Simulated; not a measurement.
# S2Au3Cs, a composed functional: a self-consistent calculation at fixed positions

Program: an electronic-structure code (development build), plane waves with its own PAW datasets. The cell is strained, with displaced atoms. It was generated, and needn't be a real material.

## Input

Lengths are in Å, energies in eV and positions fractional. Keys for the starting density, mixing and convergence are left out.

```yaml
crystal:
  lattice:
    - [6.181539, -0.017589, -0.004727]
    - [-3.106002, 5.367649, 0.003673]
    - [-0.003878, 0.001241, 5.085294]
  atoms:
    - { symbol: S, position: [0.667372, 0.328657, 0.275557] }
    - { symbol: S, position: [0.299576, 0.650995, 0.679167] }
    - { symbol: Au, position: [0.491599, 0.991924, 0.010111] }
    - { symbol: Au, position: [0.011177, 0.516122, 0.997939] }
    - { symbol: Au, position: [0.509575, 0.506351, 0.999871] }
    - { symbol: Cs, position: [0.994973, 0.008938, 0.505479] }
kpoints:
  mp_grid: { grid: [4, 4, 4], shift: [0.0, 0.5, 0.5] }
magnetization:
  spin_polarized: false
scf:
  occupations: { method: fermi_dirac, width: 0.1353 }
  lower_state_search: "off"
hamiltonian:
  pseudopotentials: { kind: paw }
  xc: { exchange: rpbe, correlation: pbe }
basis:
  ecutwfc: 420
```

## Result

- Free energy: -46984.6953 eV per cell, -7830.7826 eV per atom (its zero depends on the PAW datasets)
- Energy extrapolated to zero smearing: -46984.6952 eV per cell
- Valence electrons: 78
- k-points at the start of the run: 32
- Spin: not polarised

Electrons near each atom are the smooth valence density's integral over a sphere (radii in Å: S 1.32, Au 1.40, Cs 1.40). The spheres may overlap, only waves up to 11 Å⁻¹ are summed, and the values aren't ionic charges.

| Atom | Electrons |
|---|---|
| S 1 | 5.65 |
| S 2 | 5.47 |
| Au 3 | 17.93 |
| Au 4 | 18.04 |
| Au 5 | 17.89 |
| Cs 6 | 6.70 |

Long-wave Fourier components of the smooth valence density, as the integral over the cell of the density times exp(-iG·r), in electrons:

| h k l | d, Å | Re | Im |
|---|---|---|---|
| 1 -1 0 | 5.368 | -15.4 | -0.53 |
| 0 1 0 | 5.359 | -15.0 | 2.45 |
| 1 0 0 | 5.341 | -13.8 | -1.23 |
| 0 0 1 | 5.085 | 39.0 | -0.94 |
| 1 -1 -1 | 3.695 | -11.3 | -2.63 |
| 0 1 1 | 3.690 | -22.1 | 1.00 |
| 1 -1 1 | 3.689 | -22.0 | -1.05 |
| 0 1 -1 | 3.688 | -11.2 | 3.25 |
| 1 0 -1 | 3.685 | -22.9 | -1.95 |
| 1 0 1 | 3.681 | -11.2 | 1.89 |
| 1 -2 0 | 3.101 | -3.60 | 2.26 |
| 2 -1 0 | 3.091 | -3.60 | 3.25 |
| 1 1 0 | 3.086 | -3.43 | 0.44 |
| 2 -2 0 | 2.684 | 32.3 | 0.57 |

This state isn't known to be the ground state.
